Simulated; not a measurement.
# KC6O6, a composed functional: a self-consistent calculation at fixed positions

Program: an electronic-structure code (development build), plane waves with its own PAW datasets. The system is an isolated atom, molecule or cluster in a periodic box.

## Input

Lengths are in Å, energies in eV and positions fractional. Keys for the starting density, mixing and convergence are left out.

```yaml
crystal:
  lattice:
    - [17.03729, 0.0, 0.0]
    - [0.0, 16.893773, 0.0]
    - [0.0, 0.0, 17.185041]
  atoms:
    - { symbol: K, position: [0.500614103, 0.503362718, 0.497752236] }
    - { symbol: C, position: [0.444794586, 0.645853646, 0.442407327] }
    - { symbol: O, position: [0.423624162, 0.707348615, 0.418003704] }
    - { symbol: C, position: [0.540362406, 0.454589936, 0.345502495] }
    - { symbol: O, position: [0.558151616, 0.43338966, 0.287691266] }
    - { symbol: C, position: [0.549505055, 0.353608811, 0.556742025] }
    - { symbol: O, position: [0.57402162, 0.292651385, 0.577079176] }
    - { symbol: C, position: [0.456855078, 0.549519929, 0.650936833] }
    - { symbol: O, position: [0.440986774, 0.567943789, 0.712308734] }
    - { symbol: C, position: [0.344935802, 0.434345266, 0.474985021] }
    - { symbol: O, position: [0.290186182, 0.412298262, 0.464883332] }
    - { symbol: C, position: [0.64916074, 0.566700957, 0.520273054] }
    - { symbol: O, position: [0.709813818, 0.591523007, 0.530029247] }
kpoints:
  mp_grid: { grid: [1, 1, 1], shift: [0.0, 0.0, 0.0] }
magnetization:
  spin_polarized: false
scf:
  occupations: { method: cold, width: 0.1078 }
  lower_state_search: "off"
hamiltonian:
  pseudopotentials: { kind: paw }
  xc: { exchange: pbe, correlation: pbe }
basis:
  ecutwfc: 420
```

## Result

- Free energy: -6436.7536 eV per cell, -495.1349 eV per atom (its zero depends on the PAW datasets)
- Energy extrapolated to zero smearing: -6436.7283 eV per cell
- Valence electrons: 69
- k-points at the start of the run: 1
- Spin: not polarised

Electrons near each atom are the smooth valence density's integral over a sphere (radii in Å: K 1.40, C 1.06, O 0.95). The spheres may overlap, only waves up to 11 Å⁻¹ are summed, and the values aren't ionic charges.

| Atom | Electrons |
|---|---|
| K 1 | 7.89 |
| C 2 | 4.54 |
| O 3 | 5.91 |
| C 4 | 4.96 |
| O 5 | 6.06 |
| C 6 | 4.60 |
| O 7 | 5.93 |
| C 8 | 4.77 |
| O 9 | 5.99 |
| C 10 | 5.44 |
| O 11 | 6.23 |
| C 12 | 4.80 |
| O 13 | 6.00 |

Long-wave Fourier components of the smooth valence density, as its integral over the cell times exp(-iG·r), in electrons:

| h k l | d, Å | Re | Im |
|---|---|---|---|
| 0 0 1 | 17.185 | -53.2 | -0.62 |
| 1 0 0 | 17.037 | -52.9 | -0.30 |
| 0 1 0 | 16.894 | -52.1 | 0.53 |
| 1 0 1 | 12.099 | 37.7 | 0.54 |
| 1 0 -1 | 12.099 | 39.6 | -0.24 |
| 0 1 1 | 12.047 | 38.4 | 0.12 |
| 0 1 -1 | 12.047 | 39.6 | -0.90 |
| 1 1 0 | 11.996 | 40.3 | -0.09 |
| 1 -1 0 | 11.996 | 38.4 | 0.60 |
| 1 1 1 | 9.837 | -27.7 | -0.25 |
| 1 1 -1 | 9.837 | -24.6 | 0.37 |
| 1 -1 1 | 9.837 | -29.8 | -0.72 |
| 1 -1 -1 | 9.837 | -27.6 | -0.04 |
| 0 0 2 | 8.592 | 24.9 | 0.92 |

This state isn't known to be the ground state.
